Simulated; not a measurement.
# Na2Fe2F6, PBE: a self-consistent calculation at fixed positions

Program: an electronic-structure code (development build), plane waves with its own PAW datasets. The cell is a slab in vacuum. It was generated, and needn't be a real material.

## Input

Lengths are in Å, energies in eV and positions fractional. Keys for the starting density, mixing and convergence are left out.

```yaml
crystal:
  lattice:
    - [5.327495, 0.0, 0.0]
    - [0.969347, -3.028544, 0.0]
    - [0.0, 0.0, 22.019501]
  atoms:
    - { symbol: Na, position: [0.518743, 0.764352, 0.07756] }
    - { symbol: Na, position: [0.49423, 0.289341, 0.24545] }
    - { symbol: Fe, position: [0.001654, 0.009637, 0.163191] }
    - { symbol: Fe, position: [0.995562, 0.053896, 0.333452] }
    - { symbol: F, position: [0.839953, 0.088751, 0.074809] }
    - { symbol: F, position: [0.170701, 0.919982, 0.24647] }
    - { symbol: F, position: [0.762735, 0.669919, 0.17685] }
    - { symbol: F, position: [0.254766, 0.391368, 0.013592] }
    - { symbol: F, position: [0.255988, 0.401227, 0.141478] }
    - { symbol: F, position: [0.755784, 0.657298, 0.311167] }
kpoints:
  mp_grid: { grid: [4, 6, 1], shift: [0.0, 0.0, 0.0] }
magnetization:
  spin_polarized: false
scf:
  occupations: { method: fermi_dirac }
  lower_state_search: "off"
hamiltonian:
  pseudopotentials: { kind: paw }
  xc: pbe
basis:
  ecutwfc: 420
```

## Result

- Free energy: -16780.7805 eV per cell, -1678.0781 eV per atom (its zero depends on the PAW datasets)
- Energy extrapolated to zero smearing: -16780.4914 eV per cell
- Valence electrons: 92
- k-points at the start of the run: 14
- Spin: not polarised

Electrons near each atom are the smooth valence density's integral over a sphere (radii in Å: Na 1.40, Fe 1.40, F 0.96). The spheres may overlap, only waves up to 11 Å⁻¹ are summed, and the values aren't ionic charges.

| Atom | Electrons |
|---|---|
| Na 1 | 8.30 |
| Na 2 | 8.30 |
| Fe 3 | 15.60 |
| Fe 4 | 15.18 |
| F 5 | 6.60 |
| F 6 | 6.70 |
| F 7 | 6.69 |
| F 8 | 6.46 |
| F 9 | 6.66 |
| F 10 | 6.67 |

Long-wave Fourier components of the smooth valence density, as its integral over the cell times exp(-iG·r), in electrons:

| h k l | d, Å | Re | Im |
|---|---|---|---|
| 0 0 1 | 22.020 | 26.7 | -69.1 |
| 0 0 2 | 11.010 | -25.1 | -22.4 |
| 0 0 3 | 7.340 | 1.15 | -1.64 |
| 0 0 4 | 5.505 | -6.95 | -12.7 |
| 1 0 0 | 5.074 | 19.1 | 0.57 |
| 1 0 1 | 4.944 | -0.45 | -22.2 |
| 1 0 -1 | 4.944 | -7.11 | 12.7 |
| 1 0 2 | 4.608 | -13.4 | -0.38 |
| 1 0 -2 | 4.608 | -8.99 | -7.61 |
| 0 0 5 | 4.404 | -6.90 | 10.4 |
| 1 0 3 | 4.174 | 3.77 | 0.00 |
| 1 0 -3 | 4.174 | -3.54 | 1.76 |
| 1 0 4 | 3.731 | -8.87 | -6.53 |
| 1 0 -4 | 3.731 | -23.3 | -11.5 |

This state isn't known to be the ground state.
